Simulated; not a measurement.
# F6Rb2Cs, r2SCAN: a self-consistent calculation at fixed positions

Program: an electronic-structure code (development build), plane waves with its own PAW datasets. The cell is a crystal's, with a point defect. It was generated, and needn't be a real material.

## Input

Lengths are in Å, energies in eV and positions fractional. Keys for the starting density, mixing and convergence are left out.

```yaml
crystal:
  lattice:
    - [0.117757, 4.658362, 4.603844]
    - [4.726956, 0.074476, 4.647125]
    - [4.726096, 4.700783, 0.075336]
  atoms:
    - { symbol: F, position: [0.771522, 0.21327, 0.220333] }
    - { symbol: F, position: [0.230291, 0.774034, 0.225685] }
    - { symbol: F, position: [0.22798, 0.788098, 0.766548] }
    - { symbol: F, position: [0.791438, 0.210112, 0.780537] }
    - { symbol: F, position: [0.219799, 0.227644, 0.776942] }
    - { symbol: F, position: [0.77763, 0.772417, 0.234315] }
    - { symbol: Rb, position: [0.25573, 0.245526, 0.238944] }
    - { symbol: Rb, position: [0.75117, 0.764236, 0.731837] }
    - { symbol: Cs, position: [0.513104, 0.490207, 0.513449] }
kpoints:
  mp_grid: { grid: [4, 4, 4], shift: [0.0, 0.5, 0.5] }
magnetization:
  spin_polarized: false
scf:
  occupations: { method: gaussian, width: 0.014 }
  lower_state_search: "off"
hamiltonian:
  pseudopotentials: { kind: paw }
  xc: r2scan
basis:
  ecutwfc: 500
```

## Result

- Free energy: -17097.3361 eV per cell, -1899.7040 eV per atom (its zero depends on the PAW datasets)
- Energy extrapolated to zero smearing: -17097.3354 eV per cell
- Valence electrons: 69
- k-points at the start of the run: 32
- Spin: not polarised

Electrons near each atom are the smooth valence density's integral over a sphere (radii in Å: F 0.96, Rb 1.40, Cs 1.40). The spheres may overlap, only waves up to 11 Å⁻¹ are summed, and the values aren't ionic charges.

| Atom | Electrons |
|---|---|
| F 1 | 6.52 |
| F 2 | 6.52 |
| F 3 | 6.53 |
| F 4 | 6.52 |
| F 5 | 6.52 |
| F 6 | 6.52 |
| Rb 7 | 7.43 |
| Rb 8 | 7.43 |
| Cs 9 | 6.61 |

Long-wave Fourier components of the smooth valence density, as its integral over the cell times exp(-iG·r), in electrons:

| h k l | d, Å | Re | Im |
|---|---|---|---|
| 1 1 1 | 5.451 | 1.52 | 0.57 |
| 0 1 0 | 5.337 | 2.40 | -0.26 |
| 0 0 1 | 5.334 | -0.30 | 0.43 |
| 1 0 0 | 5.271 | 0.61 | 0.32 |
| 0 1 1 | 4.665 | 6.76 | -1.39 |
| 1 0 1 | 4.641 | 6.66 | -0.51 |
| 1 1 0 | 4.587 | 6.49 | 0.17 |
| 1 1 2 | 3.332 | 2.77 | -0.39 |
| 1 2 1 | 3.313 | 3.23 | 0.03 |
| 2 1 1 | 3.273 | 2.65 | 1.32 |
| 0 1 -1 | 3.252 | 2.22 | -2.25 |
| 1 -1 0 | 3.250 | 2.75 | 0.85 |
| 1 0 -1 | 3.230 | 2.03 | -1.62 |
| 1 2 2 | 2.849 | -4.90 | -0.22 |

This state isn't known to be the ground state.
